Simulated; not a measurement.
# PbAs, a composed functional: a self-consistent calculation at fixed positions

Program: an electronic-structure code (development build), plane waves with its own PAW datasets. The cell is a known structure type with other elements put in, then strained and with its atoms displaced. It was generated, and needn't be a real material.

## Input

Lengths are in Å, energies in eV and positions fractional. Keys for the starting density, mixing and convergence are left out.

```yaml
crystal:
  lattice:
    - [-0.021821, 2.846295, 2.951843]
    - [2.849188, -0.019212, 2.949234]
    - [2.820822, 2.81532, 0.009154]
  atoms:
    - { symbol: Pb, position: [0.066571, 0.911079, 0.010032] }
    - { symbol: As, position: [0.497996, 0.493093, 0.506345] }
kpoints:
  mp_grid: { grid: [5, 5, 6], shift: [0.0, 0.5, 0.0] }
magnetization:
  spin_polarized: false
scf:
  occupations: { method: fermi_dirac }
  lower_state_search: "off"
hamiltonian:
  pseudopotentials: { kind: paw }
  xc:
    exchange: { pbe: { weight: 1.0, kappa: 1.062, mu: 0.1642 } }
    correlation: pbe
basis:
  ecutwfc: 420
```

## Result

- Free energy: -16644.8125 eV per cell, -8322.4063 eV per atom (its zero depends on the PAW datasets)
- Energy extrapolated to zero smearing: -16644.7964 eV per cell
- Valence electrons: 29
- k-points at the start of the run: 76
- Spin: not polarised

Electrons near each atom are the smooth valence density's integral over a sphere (radii in Å: Pb 1.40, As 1.40). The spheres may overlap, only waves up to 11 Å⁻¹ are summed, and the values aren't ionic charges.

| Atom | Electrons |
|---|---|
| Pb 1 | 12.10 |
| As 2 | 14.09 |

Long-wave Fourier components of the smooth valence density, as its integral over the cell times exp(-iG·r), in electrons:

| h k l | d, Å | Re | Im |
|---|---|---|---|
| 1 0 0 | 3.343 | -3.18 | -3.49 |
| 0 1 0 | 3.339 | -3.70 | 3.91 |
| 1 1 1 | 3.308 | -2.52 | 0.46 |
| 0 0 1 | 3.294 | -2.51 | -0.08 |
| 1 1 0 | 2.946 | 17.1 | 1.58 |
| 0 1 1 | 2.846 | 15.9 | 3.37 |
| 1 0 1 | 2.840 | 15.9 | -3.50 |
| 1 2 1 | 2.049 | 10.9 | 3.08 |
| 2 1 1 | 2.049 | 11.5 | -1.28 |
| 1 0 -1 | 2.044 | 11.4 | -1.16 |
| 0 1 -1 | 2.041 | 10.8 | 3.18 |
| 1 -1 0 | 2.028 | 9.65 | -3.84 |
| 1 1 2 | 1.993 | 11.3 | -0.11 |
| 2 1 0 | 1.769 | -2.96 | -1.40 |

This state isn't known to be the ground state.
